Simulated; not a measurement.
# S4Cs2Fe2, a composed functional: a self-consistent calculation at fixed positions

Program: an electronic-structure code (development build), plane waves with its own PAW datasets. The cell matches entry 1534325 of the Crystallography Open Database, at 1.049 times its volume per atom.

## Input

Lengths are in Å, energies in eV and positions fractional. Keys for the starting density, mixing and convergence are left out.

```yaml
crystal:
  lattice:
    - [0.0, 0.0, 5.506362]
    - [7.243609, 0.0, 0.0]
    - [3.621804, 6.054966, -2.753181]
  atoms:
    - { symbol: S, position: [0.0, 0.244, 0.0] }
    - { symbol: S, position: [0.0, 0.756, 0.0] }
    - { symbol: Cs, position: [0.329, 0.671, 0.658] }
    - { symbol: Cs, position: [0.671, 0.329, 0.342] }
    - { symbol: Fe, position: [0.242, 0.0, 0.0] }
    - { symbol: Fe, position: [0.758, 0.0, 0.0] }
    - { symbol: S, position: [0.651, 0.849, 0.302] }
    - { symbol: S, position: [0.349, 0.151, 0.698] }
kpoints:
  mp_grid: { grid: [4, 3, 3], shift: [0.0, 0.0, 0.0] }
magnetization:
  spin_polarized: false
scf:
  occupations: { method: fermi_dirac }
  lower_state_search: "off"
hamiltonian:
  pseudopotentials: { kind: paw }
  xc: { exchange: r2scan, correlation: pbe }
basis:
  ecutwfc: 500
```

## Result

- Free energy: -23970.2239 eV per cell, -2996.2780 eV per atom (its zero depends on the PAW datasets)
- Energy extrapolated to zero smearing: -23970.0507 eV per cell
- Valence electrons: 74
- k-points at the start of the run: 14
- Spin: not polarised

Electrons near each atom are the smooth valence density's integral over a sphere (radii in Å: S 1.32, Cs 1.40, Fe 1.40). The spheres may overlap, only waves up to 11 Å⁻¹ are summed, and the values aren't ionic charges.

| Atom | Electrons |
|---|---|
| S 1 | 5.36 |
| S 2 | 5.36 |
| Cs 3 | 6.69 |
| Cs 4 | 6.69 |
| Fe 5 | 15.85 |
| Fe 6 | 15.85 |
| S 7 | 5.32 |
| S 8 | 5.32 |

Long-wave Fourier components of the smooth valence density, as its integral over the cell times exp(-iG·r), in electrons:

| h k l | d, Å | Re | Im |
|---|---|---|---|
| 0 1 0 | 6.216 | 29.1 | 0.00 |
| 0 1 1 | 6.216 | 29.1 | 0.00 |
| 0 0 1 | 6.055 | 28.5 | 0.00 |
| 1 0 0 | 5.013 | -0.33 | 0.00 |
| 1 0 -1 | 5.013 | -0.33 | 0.00 |
| 1 1 0 | 4.384 | 3.58 | 0.00 |
| 1 -1 -1 | 4.384 | 3.58 | 0.00 |
| 0 2 1 | 3.622 | 32.9 | 0.00 |
| 1 1 1 | 3.551 | -0.66 | 0.00 |
| 1 1 -1 | 3.551 | -0.66 | 0.00 |
| 1 -1 0 | 3.551 | -0.66 | 0.00 |
| 1 -1 -2 | 3.551 | -0.66 | 0.00 |
| 0 1 -1 | 3.526 | 26.4 | 0.00 |
| 0 1 2 | 3.526 | 26.4 | 0.00 |

This state isn't known to be the ground state.
